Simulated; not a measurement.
# I6Ti2, r2SCANh: a self-consistent calculation at fixed positions

Program: an electronic-structure code (development build), plane waves with its own PAW datasets. The cell matches entry 1528315 of the Crystallography Open Database, at 1.028 times its volume per atom.

## Input

Lengths are in Å, energies in eV and positions fractional. Keys for the starting density, mixing and convergence are left out.

```yaml
crystal:
  lattice:
    - [7.207364, 0.0, 0.0]
    - [-3.603682, 6.241764, 0.0]
    - [0.0, 0.0, 6.57015]
  atoms:
    - { symbol: I, position: [0.31705, 0.0, 0.25] }
    - { symbol: I, position: [0.31705, 0.31705, 0.75] }
    - { symbol: I, position: [0.0, 0.31705, 0.25] }
    - { symbol: I, position: [0.68295, 0.0, 0.75] }
    - { symbol: I, position: [0.68295, 0.68295, 0.25] }
    - { symbol: I, position: [0.0, 0.68295, 0.75] }
    - { symbol: Ti, position: [0.0, 0.0, 0.0] }
    - { symbol: Ti, position: [0.0, 0.0, 0.5] }
kpoints:
  mp_grid: { grid: [2, 2, 2], shift: [0, 0, 0] }
magnetization:
  spin_polarized: false
scf:
  occupations: { method: fermi_dirac }
hamiltonian:
  pseudopotentials: { kind: paw }
  xc: r2scanh
basis:
  ecutwfc: 500
```

## Result

The hybrid ran on the mesh above. Its free energy and density were then corrected to a 3×3×3 mesh, by adding the change that an r2SCAN run showed between the two meshes.

- Free energy: -50183.2905 eV per cell, -6272.9113 eV per atom (its zero depends on the PAW datasets)
- Valence electrons: 126
- k-points at the start of the run: 4
- Spin: not polarised

Electrons near each atom are the smooth valence density's integral over a sphere (radii in Å: I 1.40, Ti 1.40). The spheres may overlap, only waves up to 11 Å⁻¹ are summed, and the values aren't ionic charges.

| Atom | Electrons |
|---|---|
| I 1 | 15.13 |
| I 2 | 15.13 |
| I 3 | 15.13 |
| I 4 | 15.13 |
| I 5 | 15.13 |
| I 6 | 15.13 |
| Ti 7 | 10.62 |
| Ti 8 | 10.62 |

Long-wave Fourier components of the smooth valence density, as its integral over the cell times exp(-iG·r), in electrons:

| h k l | d, Å | Re | Im |
|---|---|---|---|
| 1 0 0 | 6.242 | 26.0 | 0.00 |
| 1 -1 0 | 6.242 | 26.0 | 0.00 |
| 0 1 0 | 6.242 | 26.0 | 0.00 |
| 2 -1 0 | 3.604 | -18.1 | 0.00 |
| 1 1 0 | 3.604 | -18.1 | 0.00 |
| 1 -2 0 | 3.604 | -18.1 | 0.00 |
| 0 0 2 | 3.285 | -50.3 | 0.00 |
| 2 -1 1 | 3.160 | 54.2 | 0.00 |
| 2 -1 -1 | 3.160 | -54.2 | 0.00 |
| 1 1 1 | 3.160 | -54.2 | 0.00 |
| 1 1 -1 | 3.160 | 54.2 | 0.00 |
| 1 -2 1 | 3.160 | -54.2 | 0.00 |
| 1 -2 -1 | 3.160 | 54.2 | 0.00 |
| 2 0 0 | 3.121 | 7.70 | 0.00 |

This state isn't known to be the ground state.
